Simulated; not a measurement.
# Zn4Ga2Nb10, PBE: a self-consistent calculation at fixed positions

Program: an electronic-structure code (development build), plane waves with its own PAW datasets. The cell is a known structure type with other elements put in, then strained and with its atoms displaced. It was generated, and needn't be a real material.

## Input

Lengths are in Å, energies in eV and positions fractional. Keys for the starting density, mixing and convergence are left out.

```yaml
crystal:
  lattice:
    - [-0.003942, 0.004242, 5.026983]
    - [5.129539, -5.143916, 2.505124]
    - [5.149818, 5.160252, -2.513184]
  atoms:
    - { symbol: Zn, position: [0.606432, 0.532531, 0.805699] }
    - { symbol: Zn, position: [0.150642, 0.186353, 0.511959] }
    - { symbol: Zn, position: [0.259919, 0.524271, 0.147267] }
    - { symbol: Zn, position: [0.891517, 0.804633, 0.562341] }
    - { symbol: Ga, position: [0.295214, 0.981109, 0.982591] }
    - { symbol: Ga, position: [0.763296, 0.997591, 0.999456] }
    - { symbol: Nb, position: [0.76821, 0.527829, 0.521098] }
    - { symbol: Nb, position: [0.261273, 0.461237, 0.468561] }
    - { symbol: Nb, position: [0.193407, 0.84845, 0.28321] }
    - { symbol: Nb, position: [0.071853, 0.703368, 0.882467] }
    - { symbol: Nb, position: [0.726381, 0.141666, 0.701274] }
    - { symbol: Nb, position: [0.935384, 0.326269, 0.175017] }
    - { symbol: Nb, position: [0.280783, 0.288888, 0.83728] }
    - { symbol: Nb, position: [0.394086, 0.87429, 0.674543] }
    - { symbol: Nb, position: [0.695978, 0.750497, 0.171249] }
    - { symbol: Nb, position: [0.563905, 0.14548, 0.280972] }
kpoints:
  mp_grid: { grid: [4, 3, 3], shift: [0.5, 0.5, 0.5] }
magnetization:
  spin_polarized: false
scf:
  occupations: { method: fermi_dirac }
  lower_state_search: "off"
hamiltonian:
  pseudopotentials: { kind: paw }
  xc: pbe
basis:
  ecutwfc: 420
```

## Result

- Free energy: -66361.3498 eV per cell, -4147.5844 eV per atom (its zero depends on the PAW datasets)
- Energy extrapolated to zero smearing: -66361.1314 eV per cell
- Valence electrons: 204
- k-points at the start of the run: 18
- Spin: not polarised

Electrons near each atom are the smooth valence density's integral over a sphere (radii in Å: Zn 1.40, Ga 1.40, Nb 1.40). The spheres may overlap, only waves up to 11 Å⁻¹ are summed, and the values aren't ionic charges.

| Atom | Electrons |
|---|---|
| Zn 1 | 11.55 |
| Zn 2 | 11.95 |
| Zn 3 | 11.90 |
| Zn 4 | 11.91 |
| Ga 5 | 12.81 |
| Ga 6 | 12.83 |
| Nb 7 | 11.64 |
| Nb 8 | 11.77 |
| Nb 9 | 11.47 |
| Nb 10 | 11.50 |
| Nb 11 | 11.41 |
| Nb 12 | 11.32 |
| Nb 13 | 11.40 |
| Nb 14 | 11.43 |
| Nb 15 | 11.52 |
| Nb 16 | 11.32 |

Long-wave Fourier components of the smooth valence density, as its integral over the cell times exp(-iG·r), in electrons:

| h k l | d, Å | Re | Im |
|---|---|---|---|
| 0 0 1 | 7.290 | 2.33 | 3.18 |
| 0 1 0 | 7.267 | 5.34 | 5.68 |
| 0 1 -1 | 5.154 | 12.4 | 3.26 |
| 0 1 1 | 5.140 | 11.4 | 8.97 |
| 1 0 0 | 4.521 | 1.43 | -7.84 |
| 1 0 -1 | 4.519 | -1.48 | 4.83 |
| 1 1 -1 | 4.515 | 0.63 | 4.20 |
| 1 1 0 | 4.513 | -10.2 | 8.60 |
| 0 0 2 | 3.645 | 2.37 | -10.7 |
| 0 2 0 | 3.634 | 4.87 | 2.56 |
| 1 0 1 | 3.400 | -11.5 | -7.95 |
| 1 -1 0 | 3.398 | 2.23 | -0.47 |
| 1 1 -2 | 3.398 | -8.22 | -4.68 |
| 1 0 -2 | 3.397 | 2.89 | -1.71 |

This state isn't known to be the ground state.
